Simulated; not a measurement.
# GaNb4Se8, a composed functional: a self-consistent calculation at fixed positions

Program: an electronic-structure code (development build), plane waves with its own PAW datasets. The cell is a known structure type with other elements put in, then strained and with its atoms displaced. It was generated, and needn't be a real material.

## Input

Lengths are in Å, energies in eV and positions fractional. Keys for the starting density, mixing and convergence are left out.

```yaml
crystal:
  lattice:
    - [-0.061926, 5.468532, 5.31073]
    - [5.252219, 0.051563, 5.197242]
    - [5.217935, 5.320759, 0.085847]
  atoms:
    - { symbol: Ga, position: [0.00828, 0.987348, 0.997491] }
    - { symbol: Nb, position: [0.603037, 0.599953, 0.604778] }
    - { symbol: Nb, position: [0.223237, 0.596919, 0.603007] }
    - { symbol: Nb, position: [0.588412, 0.595266, 0.209754] }
    - { symbol: Nb, position: [0.608244, 0.18714, 0.596917] }
    - { symbol: Se, position: [0.380484, 0.353338, 0.371094] }
    - { symbol: Se, position: [0.903442, 0.370191, 0.355025] }
    - { symbol: Se, position: [0.362215, 0.368928, 0.893245] }
    - { symbol: Se, position: [0.385842, 0.874122, 0.372321] }
    - { symbol: Se, position: [0.857107, 0.867392, 0.878881] }
    - { symbol: Se, position: [0.400122, 0.874887, 0.880533] }
    - { symbol: Se, position: [0.860688, 0.854808, 0.409959] }
    - { symbol: Se, position: [0.859035, 0.405469, 0.885273] }
kpoints:
  mp_grid: { grid: [3, 3, 3], shift: [0.0, 0.5, 0.0] }
magnetization:
  spin_polarized: false
scf:
  occupations: { method: fermi_dirac }
  lower_state_search: "off"
hamiltonian:
  pseudopotentials: { kind: paw }
  xc:
    exchange: { pbe: { weight: 1.0, kappa: 0.696, mu: 0.2142 } }
    correlation: { pbe: { weight: 1.0, beta: 0.0693 } }
basis:
  ecutwfc: 420
```

## Result

- Free energy: -65684.0213 eV per cell, -5052.6170 eV per atom (its zero depends on the PAW datasets)
- Energy extrapolated to zero smearing: -65683.9176 eV per cell
- Valence electrons: 193
- k-points at the start of the run: 14
- Spin: not polarised

Electrons near each atom are the smooth valence density's integral over a sphere (radii in Å: Ga 1.40, Nb 1.40, Se 1.40). The spheres may overlap, only waves up to 11 Å⁻¹ are summed, and the values aren't ionic charges.

| Atom | Electrons |
|---|---|
| Ga 1 | 12.04 |
| Nb 2 | 11.42 |
| Nb 3 | 11.61 |
| Nb 4 | 11.58 |
| Nb 5 | 11.39 |
| Se 6 | 15.28 |
| Se 7 | 15.14 |
| Se 8 | 15.33 |
| Se 9 | 15.51 |
| Se 10 | 15.04 |
| Se 11 | 15.07 |
| Se 12 | 15.06 |
| Se 13 | 15.00 |

Long-wave Fourier components of the smooth valence density, as its integral over the cell times exp(-iG·r), in electrons:

| h k l | d, Å | Re | Im |
|---|---|---|---|
| 1 0 0 | 6.221 | -16.2 | 10.8 |
| 1 1 1 | 6.126 | -14.4 | -10.6 |
| 0 1 0 | 6.046 | -12.4 | 11.4 |
| 0 0 1 | 5.995 | -9.64 | 7.28 |
| 1 0 1 | 5.365 | 18.2 | -0.87 |
| 0 1 1 | 5.265 | 13.2 | 1.30 |
| 1 1 0 | 5.208 | 11.0 | -0.04 |
| 2 1 1 | 3.809 | 15.9 | 5.69 |
| 1 -1 0 | 3.792 | 14.2 | 1.56 |
| 1 1 2 | 3.725 | 12.6 | -3.21 |
| 1 0 -1 | 3.712 | 15.6 | -0.22 |
| 1 2 1 | 3.694 | 13.2 | -0.77 |
| 0 1 -1 | 3.669 | 14.0 | -2.64 |
| 2 0 1 | 3.273 | 12.9 | 1.41 |

This state isn't known to be the ground state.
